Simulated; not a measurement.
# PZr, PBE: a self-consistent calculation at fixed positions

Program: an electronic-structure code (development build), plane waves with its own PAW datasets. The cell is a known structure type with other elements put in, then strained and with its atoms displaced. It was generated, and needn't be a real material.

## Input

Lengths are in Å, energies in eV and positions fractional. Keys for the starting density, mixing and convergence are left out.

```yaml
crystal:
  lattice:
    - [-0.001557, 2.62353, 2.665975]
    - [2.623138, 0.048921, 2.615497]
    - [2.63822, 2.588134, 0.033839]
  atoms:
    - { symbol: P, position: [0.480541, 0.601433, 0.449469] }
    - { symbol: Zr, position: [0.059551, 0.998986, 0.931681] }
kpoints:
  mp_grid: { grid: [6, 6, 6], shift: [0.0, 0.0, 0.5] }
magnetization:
  spin_polarized: false
scf:
  occupations: { method: fermi_dirac }
  lower_state_search: "off"
hamiltonian:
  pseudopotentials: { kind: paw }
  xc: pbe
basis:
  ecutwfc: 420
```

## Result

- Free energy: -4941.6249 eV per cell, -2470.8124 eV per atom (its zero depends on the PAW datasets)
- Energy extrapolated to zero smearing: -4941.6069 eV per cell
- Valence electrons: 17
- k-points at the start of the run: 108
- Spin: not polarised

Electrons near each atom are the smooth valence density's integral over a sphere (radii in Å: P 1.39, Zr 1.40). The spheres may overlap, only waves up to 11 Å⁻¹ are summed, and the values aren't ionic charges.

| Atom | Electrons |
|---|---|
| P 1 | 5.04 |
| Zr 2 | 10.29 |

Long-wave Fourier components of the smooth valence density, as its integral over the cell times exp(-iG·r), in electrons:

| h k l | d, Å | Re | Im |
|---|---|---|---|
| 1 0 0 | 3.050 | 3.72 | -2.49 |
| 1 1 1 | 3.047 | 4.14 | 0.77 |
| 0 0 1 | 2.994 | 3.61 | 1.89 |
| 0 1 0 | 2.971 | 4.44 | 1.17 |
| 0 1 1 | 2.631 | 5.74 | 1.68 |
| 1 1 0 | 2.623 | 5.78 | -2.43 |
| 1 0 1 | 2.580 | 5.95 | 0.80 |
| 2 1 1 | 1.870 | 2.75 | -0.83 |
| 1 0 -1 | 1.864 | 2.02 | -1.93 |
| 1 2 1 | 1.852 | 2.73 | 0.04 |
| 1 1 2 | 1.847 | 2.40 | 1.22 |
| 1 -1 0 | 1.837 | 2.50 | -0.84 |
| 0 1 -1 | 1.810 | 2.35 | -1.14 |
| 2 1 0 | 1.596 | 1.45 | -1.34 |

This state isn't known to be the ground state.
